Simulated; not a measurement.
# Er2As4Cu2, r2SCAN +U: a self-consistent calculation at fixed positions

Program: an electronic-structure code (development build), plane waves with its own PAW datasets. The cell is a slab in vacuum. It was generated, and needn't be a real material.

## Input

Lengths are in Å, energies in eV and positions fractional. Keys for the starting density, mixing and convergence are left out.

```yaml
crystal:
  lattice:
    - [3.878959, 0.0, 0.0]
    - [0.008025, -3.916317, 0.0]
    - [0.0, 0.0, 19.093473]
  atoms:
    - { symbol: Er, position: [0.283271, 0.320921, 0.188096] }
    - { symbol: Er, position: [0.813009, 0.844966, 0.451783] }
    - { symbol: As, position: [0.303375, 0.634972, 0.05903] }
    - { symbol: As, position: [0.763301, 0.231035, 0.061228] }
    - { symbol: As, position: [0.66286, 0.749166, 0.227721] }
    - { symbol: As, position: [0.346716, 0.291906, 0.388987] }
    - { symbol: Cu, position: [0.21661, 0.875613, 0.300204] }
    - { symbol: Cu, position: [0.859442, 0.3396, 0.338699] }
kpoints:
  mp_grid: { grid: [5, 5, 1], shift: [0.0, 0.5, 0.0] }
magnetization:
  spin_polarized: false
scf:
  occupations: { method: fermi_dirac }
hamiltonian:
  pseudopotentials: { kind: paw }
  xc: r2scan
  hubbard:
    projectors: all-electron-ortho-atomic
    sites: [{ species: Er, l: f, u_eff: 7.33 }]
basis:
  ecutwfc: 500
```

## Result

- Free energy: -56913.3752 eV per cell, -7114.1719 eV per atom (its zero depends on the PAW datasets)
- Energy extrapolated to zero smearing: -56913.3131 eV per cell
- Valence electrons: 142
- k-points at the start of the run: 13
- Spin: not polarised

Electrons near each atom are the smooth valence density's integral over a sphere (radii in Å: Er 1.40, As 1.40, Cu 1.40). The spheres may overlap, only waves up to 11 Å⁻¹ are summed, and the values aren't ionic charges.

| Atom | Electrons |
|---|---|
| Er 1 | 20.36 |
| Er 2 | 20.08 |
| As 3 | 14.03 |
| As 4 | 13.98 |
| As 5 | 14.45 |
| As 6 | 14.62 |
| Cu 7 | 18.86 |
| Cu 8 | 19.10 |

Eigenvalues of the Hubbard occupation matrices (for one spin):

- Er 1 4f: 0.00 0.96 0.98 0.99 0.99 1.00 1.00
- Er 2 4f: 0.00 0.99 1.00 1.00 1.00 1.00 1.00

Long-wave Fourier components of the smooth valence density, as the integral over the cell of the density times exp(-iG·r), in electrons:

| h k l | d, Å | Re | Im |
|---|---|---|---|
| 0 0 1 | 19.093 | -9.96 | -95.6 |
| 0 0 2 | 9.547 | -11.2 | 15.3 |
| 0 0 3 | 6.364 | 14.7 | -23.1 |
| 0 0 4 | 4.773 | 1.69 | -7.90 |
| 0 1 0 | 3.916 | -4.43 | -6.07 |
| 1 0 0 | 3.879 | 0.86 | -3.37 |
| 0 1 1 | 3.836 | -21.7 | -2.92 |
| 0 1 -1 | 3.836 | -6.77 | -12.0 |
| 0 0 5 | 3.819 | 4.44 | -22.3 |
| 1 0 1 | 3.801 | -23.0 | -12.5 |
| 1 0 -1 | 3.801 | -1.41 | -14.0 |
| 0 1 2 | 3.623 | 1.42 | 14.3 |
| 0 1 -2 | 3.623 | 3.03 | -6.65 |
| 1 0 2 | 3.594 | -6.17 | 33.8 |

This state isn't known to be the ground state. Spin polarisation was switched off, and a magnetic state may lie much lower.
